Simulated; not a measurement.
# Li, a composed functional: a self-consistent calculation at fixed positions

Program: an electronic-structure code (development build), plane waves with its own PAW datasets. The system is an isolated atom, molecule or cluster in a periodic box.

## Input

Lengths are in Å, energies in eV and positions fractional. Keys for the starting density, mixing and convergence are left out.

```yaml
crystal:
  lattice:
    - [10.673974, 0.0, 0.0]
    - [0.0, 8.713549, 0.0]
    - [0.0, 0.0, 11.324356]
  atoms:
    - { symbol: Li, position: [0.591585, 0.362123, 0.071619] }
kpoints:
  mp_grid: { grid: [1, 1, 1], shift: [0.0, 0.0, 0.0] }
magnetization:
  spin_polarized: false
scf:
  occupations: { method: fermi_dirac, width: 0.0441 }
  lower_state_search: "off"
hamiltonian:
  pseudopotentials: { kind: paw }
  xc: { exchange: r2scan, correlation: pbesol }
basis:
  ecutwfc: 500
```

## Result

- Free energy: -203.6828 eV per cell, -203.6828 eV per atom (its zero depends on the PAW datasets)
- Energy extrapolated to zero smearing: -203.6522 eV per cell
- Valence electrons: 3
- k-points at the start of the run: 1
- Spin: not polarised

Electrons near each atom are the smooth valence density's integral over a sphere (radii in Å: Li 1.40). The spheres may overlap, only waves up to 11 Å⁻¹ are summed, and the values aren't ionic charges.

| Atom | Electrons |
|---|---|
| Li 1 | 2.17 |

Long-wave Fourier components of the smooth valence density, as its integral over the cell times exp(-iG·r), in electrons:

| h k l | d, Å | Re | Im |
|---|---|---|---|
| 0 0 1 | 11.324 | 2.47 | -1.19 |
| 1 0 0 | 10.674 | -2.27 | 1.47 |
| 0 1 0 | 8.713 | -1.66 | -1.95 |
| 1 0 1 | 7.767 | -1.31 | 2.15 |
| 1 0 -1 | 7.767 | -2.50 | 0.32 |
| 0 1 1 | 6.906 | -2.20 | -0.97 |
| 0 1 -1 | 6.906 | -0.61 | -2.33 |
| 1 1 0 | 6.750 | 2.29 | 0.69 |
| 1 -1 0 | 6.750 | 0.31 | -2.37 |
| 1 1 1 | 5.798 | 2.24 | -0.36 |
| 1 1 -1 | 5.798 | 1.67 | 1.53 |
| 1 -1 1 | 5.798 | -0.72 | -2.15 |
| 1 -1 -1 | 5.798 | 1.24 | -1.90 |
| 0 0 2 | 5.662 | 1.41 | -1.78 |

This state isn't known to be the ground state.
